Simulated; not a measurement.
# Cr2O8V2, r2SCAN: a self-consistent calculation at fixed positions

Program: an electronic-structure code (development build), plane waves with its own PAW datasets. The cell matches entry 1537316 of the Crystallography Open Database, at 1.036 times its volume per atom.

## Input

Lengths are in Å, energies in eV and positions fractional. Keys for the starting density, mixing and convergence are left out.

```yaml
crystal:
  lattice:
    - [2.816854, 4.152432, 0.0]
    - [2.816854, -4.152432, 0.0]
    - [0.0, 0.0, -6.047535]
  atoms:
    - { symbol: Cr, position: [0.0, 0.0, 0.0] }
    - { symbol: Cr, position: [0.0, 0.0, 0.5] }
    - { symbol: O, position: [0.241, 0.759, 0.974] }
    - { symbol: O, position: [0.759, 0.241, 0.474] }
    - { symbol: O, position: [0.759, 0.241, 0.026] }
    - { symbol: O, position: [0.241, 0.759, 0.526] }
    - { symbol: O, position: [0.726, 0.776, 0.75] }
    - { symbol: O, position: [0.274, 0.224, 0.25] }
    - { symbol: O, position: [0.776, 0.726, 0.25] }
    - { symbol: O, position: [0.224, 0.274, 0.75] }
    - { symbol: V, position: [0.355, 0.645, 0.75] }
    - { symbol: V, position: [0.645, 0.355, 0.25] }
kpoints:
  mp_grid: { grid: [4, 4, 3], shift: [0.0, 0.0, 0.0] }
magnetization:
  spin_polarized: false
scf:
  occupations: { method: tetrahedron }
  lower_state_search: "off"
hamiltonian:
  pseudopotentials: { kind: paw }
  xc: r2scan
basis:
  ecutwfc: 500
```

## Result

- Free energy: -17151.7249 eV per cell, -1429.3104 eV per atom (its zero depends on the PAW datasets)
- Valence electrons: 102
- k-points at the start of the run: 14
- Spin: not polarised

Electrons near each atom are the smooth valence density's integral over a sphere (radii in Å: Cr 1.40, O 0.95, V 1.40). The spheres may overlap, only waves up to 11 Å⁻¹ are summed, and the values aren't ionic charges.

| Atom | Electrons |
|---|---|
| Cr 1 | 13.54 |
| Cr 2 | 13.54 |
| O 3 | 5.76 |
| O 4 | 5.76 |
| O 5 | 5.76 |
| O 6 | 5.76 |
| O 7 | 5.77 |
| O 8 | 5.77 |
| O 9 | 5.77 |
| O 10 | 5.77 |
| V 11 | 15.08 |
| V 12 | 15.08 |

Long-wave Fourier components of the smooth valence density, as its integral over the cell times exp(-iG·r), in electrons:

| h k l | d, Å | Re | Im |
|---|---|---|---|
| 0 1 0 | 4.662 | 11.5 | 0.00 |
| 1 0 0 | 4.662 | 11.5 | 0.00 |
| 1 -1 0 | 4.152 | 15.8 | 0.00 |
| 0 1 1 | 3.692 | -17.8 | 0.00 |
| 0 1 -1 | 3.692 | 17.8 | 0.00 |
| 1 0 1 | 3.692 | 17.8 | 0.00 |
| 1 0 -1 | 3.692 | -17.8 | 0.00 |
| 1 -1 1 | 3.423 | -22.7 | 0.00 |
| 1 -1 -1 | 3.423 | 22.7 | 0.00 |
| 0 0 2 | 3.024 | 1.02 | 0.00 |
| 1 1 0 | 2.817 | 33.2 | 0.00 |
| 0 1 2 | 2.537 | 26.0 | 0.00 |
| 0 1 -2 | 2.537 | 26.0 | 0.00 |
| 1 0 2 | 2.537 | 26.0 | 0.00 |

This state isn't known to be the ground state.
